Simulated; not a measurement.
# Os, PBE: a self-consistent calculation at fixed positions

Program: an electronic-structure code (development build), plane waves with its own PAW datasets. The system is an isolated atom, molecule or cluster in a periodic box.

## Input

Lengths are in Å, energies in eV and positions fractional. Keys for the starting density, mixing and convergence are left out.

```yaml
crystal:
  lattice:
    - [6.937272, 0.0, 0.0]
    - [0.0, 5.587417, 0.0]
    - [0.0, 0.0, 8.375786]
  atoms:
    - { symbol: Os, position: [0.866457, 0.148107, 0.883553] }
kpoints:
  mp_grid: { grid: [1, 1, 1], shift: [0.0, 0.0, 0.0] }
magnetization:
  spin_polarized: false
scf:
  occupations: { method: fermi_dirac }
  lower_state_search: "off"
hamiltonian:
  pseudopotentials: { kind: paw }
  xc: pbe
basis:
  ecutwfc: 420
```

## Result

- Free energy: -11374.5814 eV per cell, -11374.5814 eV per atom (its zero depends on the PAW datasets)
- Energy extrapolated to zero smearing: -11374.2173 eV per cell
- Valence electrons: 16
- k-points at the start of the run: 1
- Spin: not polarised

Electrons near each atom are the smooth valence density's integral over a sphere (radii in Å: Os 1.40). The spheres may overlap, only waves up to 11 Å⁻¹ are summed, and the values aren't ionic charges.

| Atom | Electrons |
|---|---|
| Os 1 | 14.01 |

Long-wave Fourier components of the smooth valence density, as its integral over the cell times exp(-iG·r), in electrons:

| h k l | d, Å | Re | Im |
|---|---|---|---|
| 0 0 1 | 8.376 | 10.9 | 9.80 |
| 1 0 0 | 6.937 | 9.42 | 10.5 |
| 0 1 0 | 5.587 | 7.86 | -10.5 |
| 1 0 1 | 5.343 | 0.00 | 13.0 |
| 1 0 -1 | 5.343 | 12.9 | 1.40 |
| 0 1 1 | 4.648 | 12.0 | -2.41 |
| 0 1 -1 | 4.648 | -1.11 | -12.1 |
| 1 1 0 | 4.351 | 11.7 | -1.08 |
| 1 -1 0 | 4.351 | -2.33 | 11.6 |
| 0 0 2 | 4.188 | 1.25 | 11.6 |
| 1 1 1 | 3.861 | 8.81 | 6.56 |
| 1 1 -1 | 3.861 | 7.47 | -8.06 |
| 1 -1 1 | 3.861 | -8.81 | 6.56 |
| 1 -1 -1 | 3.861 | 5.58 | 9.47 |

This state isn't known to be the ground state.
